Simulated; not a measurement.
# Al2Se2O4Br6, r2SCAN: a self-consistent calculation at fixed positions

Program: an electronic-structure code (development build), plane waves with its own PAW datasets. The cell is a known structure type with other elements put in, then strained and with its atoms displaced. It was generated, and needn't be a real material.

## Input

Lengths are in Å, energies in eV and positions fractional. Keys for the starting density, mixing and convergence are left out.

```yaml
crystal:
  lattice:
    - [6.495158, 0.031728, -0.042336]
    - [-2.508402, 7.258149, 0.005616]
    - [-2.403439, -1.476343, 7.731045]
  atoms:
    - { symbol: Al, position: [0.290226, 0.818439, 0.166532] }
    - { symbol: Al, position: [0.71385, 0.192444, 0.841249] }
    - { symbol: Se, position: [0.393209, 0.749791, 0.778701] }
    - { symbol: Se, position: [0.580289, 0.22923, 0.225399] }
    - { symbol: O, position: [0.358002, 0.766295, 0.964096] }
    - { symbol: O, position: [0.628302, 0.221112, 0.024559] }
    - { symbol: O, position: [0.597073, 0.953265, 0.77421] }
    - { symbol: O, position: [0.402097, 0.053069, 0.210839] }
    - { symbol: Br, position: [0.445021, 0.671015, 0.343183] }
    - { symbol: Br, position: [0.55099, 0.307606, 0.628429] }
    - { symbol: Br, position: [0.953286, 0.709287, 0.092406] }
    - { symbol: Br, position: [0.054435, 0.256224, 0.89206] }
    - { symbol: Br, position: [0.095411, 0.795004, 0.637192] }
    - { symbol: Br, position: [0.962794, 0.224794, 0.382671] }
kpoints:
  mp_grid: { grid: [3, 3, 3], shift: [0.0, 0.0, 0.0] }
magnetization:
  spin_polarized: false
scf:
  occupations: { method: gaussian, width: 0.0172 }
  lower_state_search: "off"
hamiltonian:
  pseudopotentials: { kind: paw }
  xc: r2scan
basis:
  ecutwfc: 500
```

## Result

- Free energy: -31069.9640 eV per cell, -2219.2831 eV per atom (its zero depends on the PAW datasets)
- Energy extrapolated to zero smearing: -31069.9640 eV per cell
- Valence electrons: 104
- k-points at the start of the run: 14
- Spin: not polarised

Electrons near each atom are the smooth valence density's integral over a sphere (radii in Å: Al 1.40, Se 1.40, O 0.95, Br 1.40). The spheres may overlap, only waves up to 11 Å⁻¹ are summed, and the values aren't ionic charges.

| Atom | Electrons |
|---|---|
| Al 1 | 4.08 |
| Al 2 | 4.00 |
| Se 3 | 16.73 |
| Se 4 | 17.05 |
| O 5 | 5.94 |
| O 6 | 5.81 |
| O 7 | 5.90 |
| O 8 | 6.32 |
| Br 9 | 6.26 |
| Br 10 | 6.22 |
| Br 11 | 6.36 |
| Br 12 | 6.32 |
| Br 13 | 6.33 |
| Br 14 | 6.02 |

Long-wave Fourier components of the smooth valence density, as its integral over the cell times exp(-iG·r), in electrons:

| h k l | d, Å | Re | Im |
|---|---|---|---|
| 0 0 1 | 7.713 | 14.6 | 0.83 |
| 0 1 0 | 7.141 | 11.8 | -0.80 |
| 0 1 -1 | 5.813 | 27.6 | 1.37 |
| 1 0 0 | 5.779 | -30.2 | -4.35 |
| 1 0 -1 | 5.642 | -15.0 | -1.88 |
| 1 -1 0 | 5.587 | -35.3 | -0.34 |
| 1 -1 -1 | 4.979 | 9.43 | 0.85 |
| 0 1 1 | 4.809 | -18.6 | 1.85 |
| 1 -1 1 | 4.176 | -32.6 | -1.96 |
| 1 1 -1 | 4.025 | -15.8 | -3.20 |
| 1 0 1 | 4.013 | 3.76 | 0.96 |
| 1 0 -2 | 3.878 | 19.4 | 0.93 |
| 1 1 0 | 3.861 | 17.3 | 1.45 |
| 0 0 2 | 3.857 | -23.2 | 0.34 |

This state isn't known to be the ground state.
